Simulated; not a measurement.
# Mg4Sr4, r2SCAN: a self-consistent calculation at fixed positions

Program: an electronic-structure code (development build), plane waves with its own PAW datasets. The cell is strained, with displaced atoms. It was generated, and needn't be a real material.

## Input

Lengths are in Å, energies in eV and positions fractional. Keys for the starting density, mixing and convergence are left out.

```yaml
crystal:
  lattice:
    - [4.017424, 0.172576, -4.019974]
    - [-0.023007, 7.958519, -0.36816]
    - [3.948412, -0.195583, 3.950962]
  atoms:
    - { symbol: Mg, position: [0.005249, 0.002002, 0.999212] }
    - { symbol: Mg, position: [0.010467, 0.50734, 0.008659] }
    - { symbol: Mg, position: [0.493863, 0.007256, 0.486847] }
    - { symbol: Mg, position: [0.4973, 0.489351, 0.464851] }
    - { symbol: Sr, position: [0.018782, 0.259113, 0.500074] }
    - { symbol: Sr, position: [0.99594, 0.742383, 0.497694] }
    - { symbol: Sr, position: [0.506042, 0.255695, 0.994514] }
    - { symbol: Sr, position: [0.495426, 0.742822, 0.990322] }
kpoints:
  mp_grid: { grid: [3, 3, 3], shift: [0.5, 0.0, 0.0] }
magnetization:
  spin_polarized: false
scf:
  occupations: { method: fermi_dirac }
  lower_state_search: "off"
hamiltonian:
  pseudopotentials: { kind: paw }
  xc: r2scan
basis:
  ecutwfc: 500
```

## Result

- Free energy: -21925.7338 eV per cell, -2740.7167 eV per atom (its zero depends on the PAW datasets)
- Energy extrapolated to zero smearing: -21925.6297 eV per cell
- Valence electrons: 80
- k-points at the start of the run: 14
- Spin: not polarised

Electrons near each atom are the smooth valence density's integral over a sphere (radii in Å: Mg 1.40, Sr 1.40). The spheres may overlap, only waves up to 11 Å⁻¹ are summed, and the values aren't ionic charges.

| Atom | Electrons |
|---|---|
| Mg 1 | 8.85 |
| Mg 2 | 8.89 |
| Mg 3 | 8.85 |
| Mg 4 | 8.90 |
| Sr 5 | 8.06 |
| Sr 6 | 8.06 |
| Sr 7 | 8.07 |
| Sr 8 | 8.05 |

Long-wave Fourier components of the smooth valence density, as its integral over the cell times exp(-iG·r), in electrons:

| h k l | d, Å | Re | Im |
|---|---|---|---|
| 0 1 0 | 7.933 | -1.61 | -0.74 |
| 1 0 0 | 5.675 | -0.06 | -2.01 |
| 0 0 1 | 5.575 | 0.22 | -2.50 |
| 1 1 0 | 4.755 | -0.68 | 1.43 |
| 0 1 -1 | 4.719 | 0.21 | -0.43 |
| 1 -1 0 | 4.488 | 0.37 | -1.14 |
| 0 1 1 | 4.419 | -0.21 | 2.81 |
| 1 0 1 | 3.982 | 7.34 | 1.62 |
| 1 0 -1 | 3.972 | 7.55 | -1.08 |
| 0 2 0 | 3.966 | 7.59 | -0.59 |
| 1 1 -1 | 3.691 | 2.03 | 0.31 |
| 1 -1 1 | 3.569 | -0.34 | 0.42 |
| 1 1 1 | 3.549 | 2.78 | -0.78 |
| 1 -1 -1 | 3.427 | 0.35 | 1.57 |

This state isn't known to be the ground state.
